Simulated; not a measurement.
# Si2Ir3ErCl4Os, a composed functional: a self-consistent calculation at fixed positions

Program: an electronic-structure code (development build), plane waves with its own PAW datasets. The cell is a stack of two films. It was generated, and needn't be a real material.

## Input

Lengths are in Å, energies in eV and positions fractional. Keys for the starting density, mixing and convergence are left out.

```yaml
crystal:
  lattice:
    - [3.450135, 0.08676, 0.019534]
    - [0.148271, 5.513768, 0.066378]
    - [0.064488, 0.128228, 10.981409]
  atoms:
    - { symbol: Si, position: [0.273353, 0.735492, 0.205484] }
    - { symbol: Si, position: [0.374484, 0.235498, 0.362666] }
    - { symbol: Ir, position: [0.845146, 0.016266, 0.273291] }
    - { symbol: Ir, position: [0.806714, 0.742373, 0.074939] }
    - { symbol: Ir, position: [0.761219, 0.528329, 0.277611] }
    - { symbol: Er, position: [0.274591, 0.254924, 0.067872] }
    - { symbol: Cl, position: [0.261675, 0.897868, 0.610523] }
    - { symbol: Cl, position: [0.310406, 0.581676, 0.831193] }
    - { symbol: Os, position: [0.773496, 0.733791, 0.729116] }
    - { symbol: Cl, position: [0.814842, 0.031559, 0.868802] }
    - { symbol: Cl, position: [0.78037, 0.4973, 0.572181] }
kpoints:
  mp_grid: { grid: [5, 3, 2], shift: [0.5, 0.0, 0.0] }
magnetization:
  spin_polarized: false
scf:
  occupations: { method: fermi_dirac }
  lower_state_search: "off"
hamiltonian:
  pseudopotentials: { kind: paw }
  xc: { exchange: { pbe: 0.47, rpw86: 0.53 }, correlation: lyp }
basis:
  ecutwfc: 420
```

## Result

- Free energy: -65051.1122 eV per cell, -5913.7375 eV per atom (its zero depends on the PAW datasets)
- Energy extrapolated to zero smearing: -65050.7361 eV per cell
- Valence electrons: 125
- k-points at the start of the run: 16
- Spin: not polarised

Electrons near each atom are the smooth valence density's integral over a sphere (radii in Å: Si 1.40, Ir 1.40, Er 1.40, Cl 1.28, Os 1.40). The spheres may overlap, only waves up to 11 Å⁻¹ are summed, and the values aren't ionic charges.

| Atom | Electrons |
|---|---|
| Si 1 | 5.26 |
| Si 2 | 3.76 |
| Ir 3 | 16.43 |
| Ir 4 | 16.33 |
| Ir 5 | 16.54 |
| Er 6 | 20.01 |
| Cl 7 | 6.41 |
| Cl 8 | 6.61 |
| Os 9 | 15.45 |
| Cl 10 | 6.36 |
| Cl 11 | 6.38 |

Long-wave Fourier components of the smooth valence density, as its integral over the cell times exp(-iG·r), in electrons:

| h k l | d, Å | Re | Im |
|---|---|---|---|
| 0 0 1 | 10.979 | 21.8 | -21.6 |
| 0 1 0 | 5.507 | -3.01 | 14.7 |
| 0 0 2 | 5.489 | -20.8 | -18.8 |
| 0 1 1 | 4.969 | -13.7 | -6.56 |
| 0 1 -1 | 4.877 | 17.7 | -5.11 |
| 0 1 2 | 3.934 | 3.91 | -15.2 |
| 0 1 -2 | 3.843 | -4.28 | -19.1 |
| 0 0 3 | 3.659 | 14.8 | -5.32 |
| 1 0 0 | 3.446 | 9.44 | 22.9 |
| 1 0 1 | 3.298 | 8.01 | -14.0 |
| 1 0 -1 | 3.278 | -7.04 | -3.65 |
| 0 1 3 | 3.081 | 2.96 | 2.63 |
| 0 1 -3 | 3.016 | 0.15 | -4.05 |
| 1 1 0 | 2.992 | -22.4 | 3.34 |

This state isn't known to be the ground state.
